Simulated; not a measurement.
# Sr4Fe4O8, PBE: a self-consistent calculation at fixed positions

Program: an electronic-structure code (development build), plane waves with its own PAW datasets. The cell is strained, with displaced atoms. It was generated, and needn't be a real material.

## Input

Lengths are in Å, energies in eV and positions fractional. Keys for the starting density, mixing and convergence are left out.

```yaml
crystal:
  lattice:
    - [7.915703, -0.160527, -0.015931]
    - [-0.080264, 3.740026, 8.7e-05]
    - [-0.01387, 0.000152, 7.036274]
  atoms:
    - { symbol: Sr, position: [0.262175, 0.527631, 0.251827] }
    - { symbol: Sr, position: [0.247518, 0.513344, 0.757895] }
    - { symbol: Sr, position: [0.751053, 0.500716, 0.236902] }
    - { symbol: Sr, position: [0.755837, 0.498235, 0.738562] }
    - { symbol: Fe, position: [0.001873, 0.022584, 0.00538] }
    - { symbol: Fe, position: [7.6e-05, 0.998109, 0.501634] }
    - { symbol: Fe, position: [0.48679, 0.006442, 0.993774] }
    - { symbol: Fe, position: [0.506944, 0.009154, 0.496543] }
    - { symbol: O, position: [0.252094, 0.995126, 0.00224] }
    - { symbol: O, position: [0.251826, 0.97269, 0.483847] }
    - { symbol: O, position: [0.760654, 0.020268, 0.987293] }
    - { symbol: O, position: [0.757191, 0.017138, 0.505198] }
    - { symbol: O, position: [0.997029, 0.473859, 0.989799] }
    - { symbol: O, position: [0.005029, 0.481778, 0.493735] }
    - { symbol: O, position: [0.491453, 0.516086, 0.002292] }
    - { symbol: O, position: [0.518133, 0.485092, 0.504528] }
kpoints:
  mp_grid: { grid: [3, 5, 3], shift: [0.0, 0.0, 0.5] }
magnetization:
  spin_polarized: false
scf:
  occupations: { method: fermi_dirac }
  lower_state_search: "off"
hamiltonian:
  pseudopotentials: { kind: paw }
  xc: pbe
basis:
  ecutwfc: 420
```

## Result

- Free energy: -36645.5600 eV per cell, -2290.3475 eV per atom (its zero depends on the PAW datasets)
- Energy extrapolated to zero smearing: -36645.2312 eV per cell
- Valence electrons: 152
- k-points at the start of the run: 23
- Spin: not polarised

Electrons near each atom are the smooth valence density's integral over a sphere (radii in Å: Sr 1.40, Fe 1.40, O 0.95). The spheres may overlap, only waves up to 11 Å⁻¹ are summed, and the values aren't ionic charges.

| Atom | Electrons |
|---|---|
| Sr 1 | 8.21 |
| Sr 2 | 8.16 |
| Sr 3 | 8.15 |
| Sr 4 | 8.20 |
| Fe 5 | 16.67 |
| Fe 6 | 16.41 |
| Fe 7 | 16.41 |
| Fe 8 | 16.36 |
| O 9 | 5.72 |
| O 10 | 5.67 |
| O 11 | 5.67 |
| O 12 | 5.69 |
| O 13 | 5.75 |
| O 14 | 5.70 |
| O 15 | 5.71 |
| O 16 | 5.71 |

Long-wave Fourier components of the smooth valence density, as its integral over the cell times exp(-iG·r), in electrons:

| h k l | d, Å | Re | Im |
|---|---|---|---|
| 1 0 0 | 7.910 | 0.46 | -0.48 |
| 0 0 1 | 7.036 | 0.39 | 0.11 |
| 1 0 -1 | 5.268 | 1.37 | -3.26 |
| 1 0 1 | 5.247 | -1.18 | -2.37 |
| 2 0 0 | 3.955 | 26.7 | 2.66 |
| 0 1 0 | 3.738 | 27.3 | -2.94 |
| 0 0 2 | 3.518 | 65.8 | 1.28 |
| 2 0 -1 | 3.454 | -0.81 | 5.04 |
| 2 0 1 | 3.442 | 0.24 | 5.17 |
| 1 -1 0 | 3.435 | -3.11 | 0.94 |
| 1 1 0 | 3.326 | 3.98 | -2.85 |
| 0 1 -1 | 3.301 | -0.94 | -1.35 |
| 0 1 1 | 3.301 | 0.42 | -2.01 |
| 1 0 -2 | 3.219 | -2.09 | 0.83 |

This state isn't known to be the ground state.
